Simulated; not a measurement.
# Mg4Se4, PBE: a self-consistent calculation at fixed positions

Program: an electronic-structure code (development build), plane waves with its own PAW datasets. The cell is strained, with displaced atoms. It was generated, and needn't be a real material.

## Input

Lengths are in Å, energies in eV and positions fractional. Keys for the starting density, mixing and convergence are left out.

```yaml
crystal:
  lattice:
    - [-2.730139, 5.415574, 2.740743]
    - [2.600964, -2.691163, 5.319062]
    - [2.71979, 2.724088, -0.042951]
  atoms:
    - { symbol: Mg, position: [0.974984, 0.992527, 0.020849] }
    - { symbol: Mg, position: [0.968491, 0.49442, 0.513175] }
    - { symbol: Mg, position: [0.507284, 0.757381, 0.739596] }
    - { symbol: Mg, position: [0.547242, 0.273104, 0.170366] }
    - { symbol: Se, position: [0.21114, 0.357897, 0.857333] }
    - { symbol: Se, position: [0.203391, 0.867998, 0.370028] }
    - { symbol: Se, position: [0.75183, 0.1504, 0.601179] }
    - { symbol: Se, position: [0.75118, 0.639411, 0.155676] }
kpoints:
  mp_grid: { grid: [3, 3, 5], shift: [0.0, 0.5, 0.0] }
magnetization:
  spin_polarized: false
scf:
  occupations: { method: methfessel_paxton, width: 0.0337 }
  lower_state_search: "off"
hamiltonian:
  pseudopotentials: { kind: paw }
  xc: pbe
basis:
  ecutwfc: 420
```

## Result

- Free energy: -29579.9683 eV per cell, -3697.4960 eV per atom (its zero depends on the PAW datasets)
- Energy extrapolated to zero smearing: -29579.9683 eV per cell
- Valence electrons: 104
- k-points at the start of the run: 23
- Spin: not polarised

Electrons near each atom are the smooth valence density's integral over a sphere (radii in Å: Mg 1.40, Se 1.40). The spheres may overlap, only waves up to 11 Å⁻¹ are summed, and the values aren't ionic charges.

| Atom | Electrons |
|---|---|
| Mg 1 | 9.14 |
| Mg 2 | 9.15 |
| Mg 3 | 8.81 |
| Mg 4 | 8.99 |
| Se 5 | 15.14 |
| Se 6 | 15.16 |
| Se 7 | 15.32 |
| Se 8 | 15.31 |

Long-wave Fourier components of the smooth valence density, as its integral over the cell times exp(-iG·r), in electrons:

| h k l | d, Å | Re | Im |
|---|---|---|---|
| 0 1 0 | 6.413 | -1.00 | -1.06 |
| 1 0 0 | 6.299 | 8.21 | 6.99 |
| 1 -1 0 | 4.918 | -0.50 | -1.92 |
| 1 1 0 | 4.163 | 3.24 | -1.88 |
| 0 0 1 | 3.693 | -0.66 | -1.74 |
| 1 0 1 | 3.669 | 1.66 | -3.53 |
| 1 -1 1 | 3.283 | -3.39 | -2.82 |
| 0 1 1 | 3.240 | 7.24 | -3.76 |
| 0 2 0 | 3.207 | -8.76 | 4.38 |
| 0 1 -1 | 3.162 | -17.6 | -0.85 |
| 2 0 0 | 3.149 | -15.4 | -11.0 |
| 1 1 1 | 3.095 | -13.8 | -3.77 |
| 1 -2 0 | 3.070 | -15.1 | -6.31 |
| 2 -1 0 | 3.032 | 2.95 | -3.44 |

This state isn't known to be the ground state.
